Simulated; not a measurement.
# K4S4Mn2, a composed functional: a self-consistent calculation at fixed positions

Program: an electronic-structure code (development build), plane waves with its own PAW datasets. The cell is a known structure type with other elements put in, at an estimated volume. It was generated, and needn't be a real material.

## Input

Lengths are in Å, energies in eV and positions fractional. Keys for the starting density, mixing and convergence are left out.

```yaml
crystal:
  lattice:
    - [0.0, 0.0, 6.223275]
    - [6.924843, 0.0, 0.0]
    - [3.462422, 6.374509, -3.111638]
  atoms:
    - { symbol: K, position: [0.14639, 0.19291, 0.29278] }
    - { symbol: K, position: [0.85361, 0.80709, 0.70722] }
    - { symbol: K, position: [0.35361, 0.48569, 0.70722] }
    - { symbol: K, position: [0.64639, 0.51431, 0.29278] }
    - { symbol: S, position: [0.89408, 0.30419, 0.78816] }
    - { symbol: S, position: [0.10592, 0.69581, 0.21184] }
    - { symbol: S, position: [0.60592, 0.09235, 0.21184] }
    - { symbol: S, position: [0.39408, 0.90765, 0.78816] }
    - { symbol: Mn, position: [0.25, 0.0, 0.0] }
    - { symbol: Mn, position: [0.75, 0.0, 0.0] }
kpoints:
  mp_grid: { grid: [2, 2, 2], shift: [0, 0, 0] }
magnetization:
  spin_polarized: false
scf:
  occupations: { method: fermi_dirac }
hamiltonian:
  pseudopotentials: { kind: paw }
  xc:
    exchange: pbe
    correlation: pbe
    exx: [{ coeff: 0.183, omega: 0.511 }, { coeff: 0.044 }]
basis:
  ecutwfc: 420
```

## Result

The hybrid ran on the mesh above. Its free energy and density were then corrected to a 3×3×3 mesh, by adding the change that a PBE run showed between the two meshes.

- Free energy: -17563.4551 eV per cell, -1756.3455 eV per atom (its zero depends on the PAW datasets)
- Valence electrons: 90
- k-points at the start of the run: 5
- Spin: not polarised

Electrons near each atom are the smooth valence density's integral over a sphere (radii in Å: K 1.40, S 1.32, Mn 1.40). The spheres may overlap, only waves up to 11 Å⁻¹ are summed, and the values aren't ionic charges.

| Atom | Electrons |
|---|---|
| K 1 | 7.84 |
| K 2 | 7.84 |
| K 3 | 7.84 |
| K 4 | 7.84 |
| S 5 | 5.30 |
| S 6 | 5.30 |
| S 7 | 5.30 |
| S 8 | 5.30 |
| Mn 9 | 14.21 |
| Mn 10 | 14.21 |

Long-wave Fourier components of the smooth valence density, as its integral over the cell times exp(-iG·r), in electrons:

| h k l | d, Å | Re | Im |
|---|---|---|---|
| 0 0 1 | 6.375 | 24.1 | 0.00 |
| 0 1 0 | 6.085 | 22.4 | 0.00 |
| 0 1 1 | 6.085 | 22.4 | 0.00 |
| 1 1 1 | 3.745 | -6.00 | 0.00 |
| 1 1 -1 | 3.745 | 6.00 | 0.00 |
| 1 -1 0 | 3.745 | 6.00 | 0.00 |
| 1 -1 -2 | 3.745 | -6.00 | 0.00 |
| 0 1 2 | 3.622 | 32.3 | 0.00 |
| 0 1 -1 | 3.622 | 32.3 | 0.00 |
| 0 2 1 | 3.462 | 1.88 | 0.00 |
| 0 0 2 | 3.187 | -7.26 | 0.00 |
| 2 0 -1 | 3.112 | 11.1 | 0.00 |
| 0 2 0 | 3.043 | 21.1 | 0.00 |
| 0 2 2 | 3.043 | 21.1 | 0.00 |

This state isn't known to be the ground state.
